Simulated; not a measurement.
# Cu4S8H4, PBE +U: a self-consistent calculation at fixed positions

Program: an electronic-structure code (development build), plane waves with its own PAW datasets. The cell is a known structure type with other elements put in, at an estimated volume. It was generated, and needn't be a real material.

## Input

Lengths are in Å, energies in eV and positions fractional. Keys for the starting density, mixing and convergence are left out.

```yaml
crystal:
  lattice:
    - [5.54090382, 4.96398037, 0.0]
    - [5.54090382, -4.96398037, 0.0]
    - [0.0, 0.0, 3.3290337]
  atoms:
    - { symbol: Cu, position: [0.13726, 0.86274, 0.0], spin: 1.0 }
    - { symbol: Cu, position: [0.63726, 0.36274, 0.0], spin: 1.0 }
    - { symbol: Cu, position: [0.11274, 0.38726, 0.5], spin: 1.0 }
    - { symbol: Cu, position: [0.61274, 0.88726, 0.5], spin: 1.0 }
    - { symbol: S, position: [0.42025, 0.92175, 0.0], spin: 0.0 }
    - { symbol: S, position: [0.92025, 0.42175, 0.0], spin: 0.0 }
    - { symbol: S, position: [0.17175, 0.67025, 0.5], spin: 0.0 }
    - { symbol: S, position: [0.67175, 0.17025, 0.5], spin: 0.0 }
    - { symbol: S, position: [0.322375, 0.323215, 0.0], spin: 0.0 }
    - { symbol: S, position: [0.822375, 0.823215, 0.0], spin: 0.0 }
    - { symbol: S, position: [0.073215, 0.072375, 0.5], spin: 0.0 }
    - { symbol: S, position: [0.573215, 0.572375, 0.5], spin: 0.0 }
    - { symbol: H, position: [0.357747, 0.170127, 0.0], spin: 0.0 }
    - { symbol: H, position: [0.857747, 0.670127, 0.0], spin: 0.0 }
    - { symbol: H, position: [0.420127, 0.607747, 0.5], spin: 0.0 }
    - { symbol: H, position: [0.920127, 0.107747, 0.5], spin: 0.0 }
kpoints:
  mp_grid: { grid: [3, 3, 5], shift: [0.5, 0.5, 0.5] }
magnetization:
  spin_polarized: true
scf:
  occupations: { method: cold, width: 0.129 }
  lower_state_search: "off"
hamiltonian:
  pseudopotentials: { kind: paw }
  xc: pbe
  hubbard:
    projectors: all-electron-ortho-atomic
    sites: [{ species: Cu, l: d, u_eff: 1.72 }]
basis:
  ecutwfc: 420
```

## Result

- Free energy: -33770.8645 eV per cell, -2110.6790 eV per atom (its zero depends on the PAW datasets)
- Energy extrapolated to zero smearing: -33770.8523 eV per cell
- Valence electrons: 128
- k-points at the start of the run: 12
- Spin: collinear, with every site's spin moment under 0.01 μB

Electrons near each atom are the smooth valence density's integral over a sphere (radii in Å: Cu 1.40, S 1.32, H 0.66). The spheres may overlap, only waves up to 11 Å⁻¹ are summed, and the values aren't ionic charges.

| Atom | Electrons |
|---|---|
| Cu 1 | 19.37 |
| Cu 2 | 19.37 |
| Cu 3 | 19.37 |
| Cu 4 | 19.37 |
| S 5 | 5.54 |
| S 6 | 5.54 |
| S 7 | 5.54 |
| S 8 | 5.54 |
| S 9 | 5.82 |
| S 10 | 5.82 |
| S 11 | 5.82 |
| S 12 | 5.82 |
| H 13 | 1.04 |
| H 14 | 1.04 |
| H 15 | 1.04 |
| H 16 | 1.04 |

Long-wave Fourier components of the smooth valence density, as its integral over the cell times exp(-iG·r), in electrons:

| h k l | d, Å | Re | Im |
|---|---|---|---|
| 1 -1 0 | 4.964 | -9.23 | 0.00 |
| 0 2 0 | 3.697 | -0.43 | 59.5 |
| 2 0 0 | 3.697 | 0.43 | -59.5 |
| 1 1 1 | 2.854 | 43.3 | -0.15 |
| 1 1 -1 | 2.854 | 43.3 | -0.15 |
| 2 2 0 | 2.771 | 52.2 | -1.37 |
| 1 -1 1 | 2.765 | 0.00 | -57.5 |
| 1 -1 -1 | 2.765 | 0.00 | -57.5 |
| 2 -2 0 | 2.482 | -37.5 | 0.00 |
| 0 2 1 | 2.474 | -9.40 | 11.6 |
| 0 2 -1 | 2.474 | -9.40 | 11.6 |
| 2 0 1 | 2.474 | -9.40 | 11.6 |
| 2 0 -1 | 2.474 | -9.40 | 11.6 |
| 1 3 0 | 2.419 | -6.32 | -12.7 |

This state isn't known to be the ground state.
